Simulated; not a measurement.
# CrAs, PBE +U: a self-consistent calculation at fixed positions

Program: an electronic-structure code (development build), plane waves with its own PAW datasets. The cell is a known structure type with other elements put in, at an estimated volume. It was generated, and needn't be a real material.

## Input

Lengths are in Å, energies in eV and positions fractional. Keys for the starting density, mixing and convergence are left out.

```yaml
crystal:
  lattice:
    - [0.0, 2.84121077, 2.84121077]
    - [2.84121077, 0.0, 2.84121077]
    - [2.84121077, 2.84121077, 0.0]
  atoms:
    - { symbol: Cr, position: [0.0, 0.0, 0.0], spin: 3.0 }
    - { symbol: As, position: [0.25, 0.25, 0.25] }
kpoints:
  mp_grid: { grid: [6, 6, 6], shift: [0.0, 0.0, 0.0] }
magnetization:
  spin_polarized: true
scf:
  occupations: { method: fermi_dirac, width: 0.0482 }
hamiltonian:
  pseudopotentials: { kind: paw }
  xc: pbe
  hubbard:
    projectors: all-electron-ortho-atomic
    sites: [{ species: Cr, l: d, u_eff: 3.04 }]
basis:
  ecutwfc: 420
```

## Result

- Free energy: -8231.6385 eV per cell, -4115.8192 eV per atom (its zero depends on the PAW datasets)
- Energy extrapolated to zero smearing: -8231.6353 eV per cell
- Valence electrons: 29
- k-points at the start of the run: 16
- Spin: collinear
- Total spin moment of the cell: about 3.0 μB

Electrons near each atom are the smooth valence density's integral over a sphere (radii in Å: Cr 1.40, As 1.40). The spheres may overlap, only waves up to 11 Å⁻¹ are summed, and the values aren't ionic charges. The spin moments are the program's own, from other spheres that don't overlap.

| Atom | Electrons | Spin moment, μB |
|---|---|---|
| Cr 1 | 13.22 | 3.30 |
| As 2 | 14.22 | -0.44 |

Eigenvalues of the Hubbard occupation matrices (spin up; spin down):

- Cr 1 3d: 0.83 0.83 0.83 0.94 0.94; 0.05 0.05 0.13 0.13 0.13

Long-wave Fourier components of the smooth valence density, as the integral over the cell of the density times exp(-iG·r), in electrons:

| h k l | d, Å | Re | Im |
|---|---|---|---|
| 0 0 1 | 3.281 | 9.87 | -10.7 |
| 0 1 0 | 3.281 | 9.87 | -10.7 |
| 1 0 0 | 3.281 | 9.87 | -10.7 |
| 1 1 1 | 3.281 | 9.87 | 10.7 |
| 0 1 1 | 2.841 | -0.65 | 0.00 |
| 1 0 1 | 2.841 | -0.65 | 0.00 |
| 1 1 0 | 2.841 | -0.65 | 0.00 |
| 0 1 -1 | 2.009 | 13.9 | 0.00 |
| 1 0 -1 | 2.009 | 13.9 | 0.00 |
| 1 1 2 | 2.009 | 13.9 | 0.00 |
| 1 2 1 | 2.009 | 13.9 | 0.00 |
| 1 -1 0 | 2.009 | 13.9 | 0.00 |
| 2 1 1 | 2.009 | 13.9 | 0.00 |
| 0 1 2 | 1.713 | 5.53 | 5.95 |

This state isn't known to be the ground state.
